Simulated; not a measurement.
# Ag4O8Fe4, BLYP: a self-consistent calculation at fixed positions

Program: an electronic-structure code (development build), plane waves with its own PAW datasets. The cell is disordered. It was generated, and needn't be a real material.

## Input

Lengths are in Å, energies in eV and positions fractional. Keys for the starting density, mixing and convergence are left out.

```yaml
crystal:
  lattice:
    - [5.743778, -0.530339, -0.832728]
    - [-0.288705, 6.444423, -0.018145]
    - [0.816447, 1.379719, 5.441057]
  atoms:
    - { symbol: Ag, position: [0.244291, 0.467914, 0.257422] }
    - { symbol: Ag, position: [0.331677, 0.768771, 0.540962] }
    - { symbol: Ag, position: [0.024637, 0.125207, 0.614694] }
    - { symbol: Ag, position: [0.560393, 0.083186, 0.747491] }
    - { symbol: O, position: [0.922141, 0.422107, 0.024646] }
    - { symbol: O, position: [0.595641, 0.809104, 0.209317] }
    - { symbol: O, position: [0.946769, 0.706136, 0.627335] }
    - { symbol: O, position: [0.634205, 0.283424, 0.0329] }
    - { symbol: O, position: [0.782993, 0.277143, 0.31243] }
    - { symbol: O, position: [0.63766, 0.013099, 0.37374] }
    - { symbol: O, position: [0.200057, 0.863998, 0.870964] }
    - { symbol: O, position: [0.0072, 0.766953, 0.125126] }
    - { symbol: Fe, position: [0.680393, 0.666595, 0.910062] }
    - { symbol: Fe, position: [0.659886, 0.514612, 0.485668] }
    - { symbol: Fe, position: [0.323198, 0.393987, 0.819068] }
    - { symbol: Fe, position: [0.281679, 0.052276, 0.145523] }
kpoints:
  mp_grid: { grid: [3, 3, 3], shift: [0.5, 0.0, 0.0] }
magnetization:
  spin_polarized: false
scf:
  occupations: { method: fermi_dirac }
  lower_state_search: "off"
hamiltonian:
  pseudopotentials: { kind: paw }
  xc: blyp
basis:
  ecutwfc: 420
```

## Result

- Free energy: -52897.9919 eV per cell, -3306.1245 eV per atom (its zero depends on the PAW datasets)
- Energy extrapolated to zero smearing: -52897.5447 eV per cell
- Valence electrons: 188
- k-points at the start of the run: 14
- Spin: not polarised

Electrons near each atom are the smooth valence density's integral over a sphere (radii in Å: Ag 1.40, O 0.95, Fe 1.40). The spheres may overlap, only waves up to 11 Å⁻¹ are summed, and the values aren't ionic charges.

| Atom | Electrons |
|---|---|
| Ag 1 | 18.02 |
| Ag 2 | 18.20 |
| Ag 3 | 17.97 |
| Ag 4 | 18.10 |
| O 5 | 5.38 |
| O 6 | 5.43 |
| O 7 | 5.42 |
| O 8 | 5.43 |
| O 9 | 5.41 |
| O 10 | 5.42 |
| O 11 | 5.44 |
| O 12 | 5.35 |
| Fe 13 | 15.22 |
| Fe 14 | 15.26 |
| Fe 15 | 15.41 |
| Fe 16 | 15.23 |

Long-wave Fourier components of the smooth valence density, as its integral over the cell times exp(-iG·r), in electrons:

| h k l | d, Å | Re | Im |
|---|---|---|---|
| 0 1 0 | 6.215 | -4.11 | -0.46 |
| 1 0 0 | 5.774 | -23.0 | -13.9 |
| 0 0 1 | 5.514 | -7.04 | 11.1 |
| 0 1 1 | 4.707 | -1.68 | 6.67 |
| 1 -1 0 | 4.546 | 3.19 | -1.13 |
| 1 0 1 | 4.018 | -9.49 | -6.97 |
| 1 1 0 | 3.973 | -1.14 | -10.2 |
| 1 0 -1 | 3.959 | 4.86 | 4.45 |
| 1 -1 -1 | 3.819 | 4.46 | -25.0 |
| 0 1 -1 | 3.716 | -4.09 | -14.9 |
| 1 1 1 | 3.499 | -29.4 | 14.7 |
| 1 -1 1 | 3.262 | 10.7 | -7.74 |
| 0 2 0 | 3.108 | 9.82 | -11.7 |
| 0 2 1 | 3.027 | 14.3 | -1.16 |

This state isn't known to be the ground state.
